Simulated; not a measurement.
# Ce4Cr4Ge12, PBE: a self-consistent calculation at fixed positions

Program: an electronic-structure code (development build), plane waves with its own PAW datasets. The cell is a slab in vacuum. It was generated, and needn't be a real material.

## Input

Lengths are in Å, energies in eV and positions fractional. Keys for the starting density, mixing and convergence are left out.

```yaml
crystal:
  lattice:
    - [5.985103, 0.0, 0.0]
    - [-3.063178, -5.177101, 0.0]
    - [0.0, 0.0, 24.013157]
  atoms:
    - { symbol: Ce, position: [0.668054, 0.328823, 0.029119] }
    - { symbol: Ce, position: [0.67486, 0.327253, 0.263742] }
    - { symbol: Ce, position: [0.341702, 0.654737, 0.147292] }
    - { symbol: Ce, position: [0.345738, 0.65008, 0.377223] }
    - { symbol: Cr, position: [0.995535, 0.994515, 0.086369] }
    - { symbol: Cr, position: [0.023084, 0.985339, 0.321365] }
    - { symbol: Cr, position: [0.991831, 0.974918, 0.203042] }
    - { symbol: Cr, position: [0.012304, 0.965312, 0.436174] }
    - { symbol: Ge, position: [0.392873, 0.184645, 0.147296] }
    - { symbol: Ge, position: [0.400728, 0.178294, 0.377266] }
    - { symbol: Ge, position: [0.201626, 0.803409, 0.02719] }
    - { symbol: Ge, position: [0.199814, 0.788053, 0.261734] }
    - { symbol: Ge, position: [0.804709, 0.60947, 0.147302] }
    - { symbol: Ge, position: [0.805185, 0.575004, 0.375945] }
    - { symbol: Ge, position: [0.606022, 0.799009, 0.029354] }
    - { symbol: Ge, position: [0.624355, 0.818674, 0.262539] }
    - { symbol: Ge, position: [0.812075, 0.169685, 0.145505] }
    - { symbol: Ge, position: [0.819466, 0.166088, 0.379079] }
    - { symbol: Ge, position: [0.181689, 0.367494, 0.027314] }
    - { symbol: Ge, position: [0.210085, 0.367955, 0.263494] }
kpoints:
  mp_grid: { grid: [4, 4, 1], shift: [0.0, 0.5, 0.0] }
magnetization:
  spin_polarized: false
scf:
  occupations: { method: fermi_dirac }
  lower_state_search: "off"
hamiltonian:
  pseudopotentials: { kind: paw }
  xc: pbe
basis:
  ecutwfc: 420
```

## Result

- Free energy: -91354.8319 eV per cell, -4567.7416 eV per atom (its zero depends on the PAW datasets)
- Energy extrapolated to zero smearing: -91354.3003 eV per cell
- Valence electrons: 272
- k-points at the start of the run: 8
- Spin: not polarised

Electrons near each atom are the smooth valence density's integral over a sphere (radii in Å: Ce 1.40, Cr 1.40, Ge 1.40). The spheres may overlap, only waves up to 11 Å⁻¹ are summed, and the values aren't ionic charges.

| Atom | Electrons |
|---|---|
| Ce 1 | 9.42 |
| Ce 2 | 9.51 |
| Ce 3 | 9.49 |
| Ce 4 | 9.43 |
| Cr 5 | 13.69 |
| Cr 6 | 13.75 |
| Cr 7 | 13.81 |
| Cr 8 | 13.16 |
| Ge 9 | 13.23 |
| Ge 10 | 13.33 |
| Ge 11 | 13.09 |
| Ge 12 | 13.29 |
| Ge 13 | 13.29 |
| Ge 14 | 13.29 |
| Ge 15 | 13.12 |
| Ge 16 | 13.30 |
| Ge 17 | 13.29 |
| Ge 18 | 13.24 |
| Ge 19 | 13.10 |
| Ge 20 | 13.24 |

Long-wave Fourier components of the smooth valence density, as its integral over the cell times exp(-iG·r), in electrons:

| h k l | d, Å | Re | Im |
|---|---|---|---|
| 0 0 1 | 24.013 | 39.4 | -181 |
| 0 0 2 | 12.007 | -19.1 | -6.94 |
| 0 0 3 | 8.004 | 39.3 | -46.0 |
| 0 0 4 | 6.003 | -12.4 | -16.6 |
| 1 -1 0 | 5.212 | 28.1 | -3.18 |
| 0 1 0 | 5.177 | 31.4 | 2.96 |
| 1 0 0 | 5.151 | 26.7 | -0.40 |
| 1 -1 1 | 5.094 | -8.94 | -8.26 |
| 1 -1 -1 | 5.094 | 0.54 | 32.8 |
| 0 1 1 | 5.061 | -5.21 | -15.4 |
| 0 1 -1 | 5.061 | -4.80 | 29.0 |
| 1 0 1 | 5.036 | -3.24 | -25.0 |
| 1 0 -1 | 5.036 | -8.59 | 12.0 |
| 0 0 5 | 4.803 | 36.1 | -11.5 |

This state isn't known to be the ground state.
